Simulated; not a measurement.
# YRu2Ge2, PBE with spin-orbit coupling: a self-consistent calculation at fixed positions

Program: an electronic-structure code (development build), plane waves with its own PAW datasets. The cell matches entry 1538035 of the Crystallography Open Database, at 0.992 times its volume per atom.

## Input

Lengths are in Å, energies in eV and positions fractional. Keys for the starting density, mixing and convergence are left out.

```yaml
crystal:
  lattice:
    - [0.0, 4.213, 0.0]
    - [4.213, 0.0, 0.0]
    - [2.1065, 2.1065, -4.90453]
  atoms:
    - { symbol: "Y", position: [0.0, 0.0, 0.0] }
    - { symbol: Ru, position: [0.75, 0.25, 0.5] }
    - { symbol: Ru, position: [0.25, 0.75, 0.5] }
    - { symbol: Ge, position: [0.371, 0.371, 0.258] }
    - { symbol: Ge, position: [0.629, 0.629, 0.742] }
kpoints:
  mp_grid: { grid: [5, 5, 4], shift: [0.5, 0.5, 0.0] }
magnetization:
  noncollinear: true
  spin_orbit: true
scf:
  occupations: { method: fermi_dirac }
hamiltonian:
  pseudopotentials: { kind: paw_fr }
  xc: pbe
basis:
  ecutwfc: 420
```

## Result

- Free energy: -24203.2774 eV per cell, -4840.6555 eV per atom (its zero depends on the PAW datasets)
- Energy extrapolated to zero smearing: -24203.2340 eV per cell
- Valence electrons: 71
- k-points at the start of the run: 33
- Spin: spinor wavefunctions, with every site's spin moment under 0.01 μB

Electrons near each atom are the smooth valence density's integral over a sphere (radii in Å: Y 1.40, Ru 1.40, Ge 1.40). The spheres may overlap, only waves up to 11 Å⁻¹ are summed, and the values aren't ionic charges.

| Atom | Electrons |
|---|---|
| Y 1 | 8.80 |
| Ru 2 | 15.45 |
| Ru 3 | 15.45 |
| Ge 4 | 13.57 |
| Ge 5 | 13.57 |

Long-wave Fourier components of the smooth valence density, as its integral over the cell times exp(-iG·r), in electrons:

| h k l | d, Å | Re | Im |
|---|---|---|---|
| 0 0 1 | 4.904 | -19.6 | 0.00 |
| 0 1 0 | 3.871 | -8.41 | 0.00 |
| 0 1 1 | 3.871 | -8.41 | 0.00 |
| 1 0 0 | 3.871 | -8.41 | 0.00 |
| 1 0 1 | 3.871 | -8.41 | 0.00 |
| 1 1 1 | 2.979 | 5.19 | 0.00 |
| 1 -1 0 | 2.979 | 5.19 | 0.00 |
| 0 1 2 | 2.583 | 17.7 | 0.00 |
| 0 1 -1 | 2.583 | 17.7 | 0.00 |
| 1 0 2 | 2.583 | 17.7 | 0.00 |
| 1 0 -1 | 2.583 | 17.7 | 0.00 |
| 1 1 0 | 2.546 | 19.6 | 0.00 |
| 1 1 2 | 2.546 | 19.6 | 0.00 |
| 1 -1 1 | 2.546 | 19.6 | 0.00 |

This state isn't known to be the ground state.
